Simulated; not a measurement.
# Bi4Se4, a composed functional: a self-consistent calculation at fixed positions

Program: an electronic-structure code (development build), plane waves with its own PAW datasets. The cell is disordered. It was generated, and needn't be a real material.

## Input

Lengths are in Å, energies in eV and positions fractional. Keys for the starting density, mixing and convergence are left out.

```yaml
crystal:
  lattice:
    - [5.451299, -0.607414, -0.785029]
    - [0.076829, 6.338757, -0.143062]
    - [-0.727718, -0.471274, 7.048252]
  atoms:
    - { symbol: Bi, position: [0.496168, 0.471128, 0.693273] }
    - { symbol: Bi, position: [0.423871, 0.351735, 0.128358] }
    - { symbol: Bi, position: [0.946017, 0.58876, 0.442411] }
    - { symbol: Bi, position: [0.566353, 0.969542, 0.415115] }
    - { symbol: Se, position: [0.039851, 0.6829, 0.02852] }
    - { symbol: Se, position: [0.986736, 0.247866, 0.742577] }
    - { symbol: Se, position: [0.348935, 0.932314, 0.783642] }
    - { symbol: Se, position: [0.884839, 0.107524, 0.104304] }
kpoints:
  mp_grid: { grid: [4, 3, 3], shift: [0.0, 0.5, 0.5] }
magnetization:
  spin_polarized: false
scf:
  occupations: { method: methfessel_paxton, width: 0.2158 }
  lower_state_search: "off"
hamiltonian:
  pseudopotentials: { kind: paw }
  xc:
    exchange: { pbe: { weight: 1.0, kappa: 1.244, mu: 0.1279 } }
    correlation: pbe
basis:
  ecutwfc: 420
```

## Result

- Free energy: -70636.3458 eV per cell, -8829.5432 eV per atom (its zero depends on the PAW datasets)
- Energy extrapolated to zero smearing: -70636.3460 eV per cell
- Valence electrons: 124
- k-points at the start of the run: 19
- Spin: not polarised

Electrons near each atom are the smooth valence density's integral over a sphere (radii in Å: Bi 1.40, Se 1.40). The spheres may overlap, only waves up to 11 Å⁻¹ are summed, and the values aren't ionic charges.

| Atom | Electrons |
|---|---|
| Bi 1 | 12.65 |
| Bi 2 | 12.66 |
| Bi 3 | 12.65 |
| Bi 4 | 12.63 |
| Se 5 | 14.68 |
| Se 6 | 14.75 |
| Se 7 | 14.69 |
| Se 8 | 14.68 |

Long-wave Fourier components of the smooth valence density, as its integral over the cell times exp(-iG·r), in electrons:

| h k l | d, Å | Re | Im |
|---|---|---|---|
| 0 0 1 | 6.857 | 9.72 | 9.07 |
| 0 1 0 | 6.270 | 0.55 | -7.62 |
| 1 0 0 | 5.348 | 7.74 | -1.36 |
| 0 1 -1 | 4.920 | 0.47 | -4.77 |
| 1 0 -1 | 4.829 | -0.09 | -4.82 |
| 0 1 1 | 4.381 | 7.53 | -6.02 |
| 1 -1 0 | 4.332 | -13.4 | 0.58 |
| 1 -1 -1 | 3.875 | 9.30 | 0.53 |
| 1 1 0 | 3.849 | 1.13 | 4.26 |
| 1 0 1 | 3.791 | 26.8 | -12.2 |
| 1 1 -1 | 3.779 | -11.6 | 4.97 |
| 1 -1 1 | 3.482 | 4.38 | -4.25 |
| 0 0 2 | 3.429 | -4.46 | -12.7 |
| 1 0 -2 | 3.273 | 15.1 | 15.3 |

This state isn't known to be the ground state.
